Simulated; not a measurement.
# SrEu2NiO5, PBE: a self-consistent calculation at fixed positions

Program: an electronic-structure code (development build), plane waves with its own PAW datasets. The cell is a known structure type with other elements put in, then strained and with its atoms displaced. It was generated, and needn't be a real material.

## Input

Lengths are in Å, energies in eV and positions fractional. Keys for the starting density, mixing and convergence are left out.

```yaml
crystal:
  lattice:
    - [-0.035812, 5.769598, 0.036799]
    - [3.719948, -0.023255, 0.062096]
    - [1.74805, 2.83699, -5.60136]
  atoms:
    - { symbol: Sr, position: [0.004927, 0.008824, 0.995604] }
    - { symbol: Eu, position: [0.70293, 0.202978, 0.593386] }
    - { symbol: Eu, position: [0.305241, 0.802054, 0.39883] }
    - { symbol: Ni, position: [0.491662, 0.503045, 0.00816] }
    - { symbol: O, position: [0.10676, 0.351154, 0.298354] }
    - { symbol: O, position: [0.599226, 0.363723, 0.291849] }
    - { symbol: O, position: [0.883532, 0.650996, 0.713647] }
    - { symbol: O, position: [0.409888, 0.641873, 0.711122] }
    - { symbol: O, position: [0.502394, 0.999013, 0.000222] }
kpoints:
  mp_grid: { grid: [4, 5, 3], shift: [0.0, 0.0, 0.5] }
magnetization:
  spin_polarized: false
scf:
  occupations: { method: fermi_dirac }
  lower_state_search: "off"
hamiltonian:
  pseudopotentials: { kind: paw }
  xc: pbe
basis:
  ecutwfc: 420
```

## Result

- Free energy: -29750.7873 eV per cell, -3305.6430 eV per atom (its zero depends on the PAW datasets)
- Energy extrapolated to zero smearing: -29750.0416 eV per cell
- Valence electrons: 92
- k-points at the start of the run: 31
- Spin: not polarised

Electrons near each atom are the smooth valence density's integral over a sphere (radii in Å: Sr 1.40, Eu 1.40, Ni 1.38, O 0.95). The spheres may overlap, only waves up to 11 Å⁻¹ are summed, and the values aren't ionic charges.

| Atom | Electrons |
|---|---|
| Sr 1 | 7.96 |
| Eu 2 | 14.98 |
| Eu 3 | 14.95 |
| Ni 4 | 18.24 |
| O 5 | 5.65 |
| O 6 | 5.65 |
| O 7 | 5.63 |
| O 8 | 5.65 |
| O 9 | 5.78 |

Long-wave Fourier components of the smooth valence density, as its integral over the cell times exp(-iG·r), in electrons:

| h k l | d, Å | Re | Im |
|---|---|---|---|
| 0 0 1 | 5.648 | 0.86 | -1.04 |
| 1 0 0 | 5.165 | -23.6 | -0.24 |
| 1 0 1 | 5.111 | -22.9 | -0.18 |
| 0 1 0 | 3.567 | -9.57 | 0.06 |
| 0 1 1 | 3.497 | -9.55 | 1.36 |
| 1 0 -1 | 3.172 | 3.53 | -2.17 |
| 1 -1 0 | 3.144 | -4.54 | 1.42 |
| 1 0 2 | 3.134 | 3.28 | 1.21 |
| 1 1 1 | 3.107 | -5.59 | -0.16 |
| 2 0 1 | 2.884 | 23.0 | 0.31 |
| 0 0 2 | 2.824 | 12.9 | -0.12 |
| 1 -1 1 | 2.772 | 27.3 | 0.96 |
| 1 1 0 | 2.764 | 27.2 | -1.06 |
| 1 -1 -1 | 2.723 | 26.6 | 0.54 |

This state isn't known to be the ground state.
